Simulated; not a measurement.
# B2Br, r2SCAN: a self-consistent calculation at fixed positions

Program: an electronic-structure code (development build), plane waves with its own PAW datasets. The cell is a known structure type with other elements put in, at an estimated volume. It was generated, and needn't be a real material.

## Input

Lengths are in Å, energies in eV and positions fractional. Keys for the starting density, mixing and convergence are left out.

```yaml
crystal:
  lattice:
    - [3.575603, 0.0, 0.0]
    - [-1.787802, 3.096565, 0.0]
    - [0.0, 0.0, 2.649407]
  atoms:
    - { symbol: B, position: [0.3333, 0.6667, 0.5] }
    - { symbol: B, position: [0.6666, 0.3333, 0.5] }
    - { symbol: Br, position: [0.0, 0.0, 0.0] }
kpoints:
  mp_grid: { grid: [6, 6, 7], shift: [0.0, 0.0, 0.5] }
magnetization:
  spin_polarized: false
scf:
  occupations: { method: fermi_dirac }
  lower_state_search: "off"
hamiltonian:
  pseudopotentials: { kind: paw }
  xc: r2scan
basis:
  ecutwfc: 500
```

## Result

- Free energy: -3098.1043 eV per cell, -1032.7014 eV per atom (its zero depends on the PAW datasets)
- Energy extrapolated to zero smearing: -3098.0823 eV per cell
- Valence electrons: 13
- k-points at the start of the run: 52
- Spin: not polarised

Electrons near each atom are the smooth valence density's integral over a sphere (radii in Å: B 1.15, Br 1.40). The spheres may overlap, only waves up to 11 Å⁻¹ are summed, and the values aren't ionic charges.

| Atom | Electrons |
|---|---|
| B 1 | 2.69 |
| B 2 | 2.69 |
| Br 3 | 6.59 |

Long-wave Fourier components of the smooth valence density, as its integral over the cell times exp(-iG·r), in electrons:

| h k l | d, Å | Re | Im |
|---|---|---|---|
| 0 1 0 | 3.097 | 1.58 | 0.00 |
| 1 0 0 | 3.097 | 1.58 | 0.00 |
| 1 -1 0 | 3.097 | 1.58 | 0.00 |
| 0 0 1 | 2.649 | -0.07 | 0.00 |
| 0 1 1 | 2.013 | 1.28 | 0.00 |
| 0 1 -1 | 2.013 | 1.28 | 0.00 |
| 1 0 1 | 2.013 | 1.28 | 0.00 |
| 1 0 -1 | 2.013 | 1.28 | 0.00 |
| 1 -1 1 | 2.013 | 1.28 | 0.00 |
| 1 -1 -1 | 2.013 | 1.28 | 0.00 |
| 1 1 0 | 1.788 | 0.69 | 0.00 |
| 1 -2 0 | 1.788 | 0.69 | 0.00 |
| 2 -1 0 | 1.788 | 0.69 | 0.00 |
| 0 2 0 | 1.548 | 0.08 | 0.00 |

This state isn't known to be the ground state.
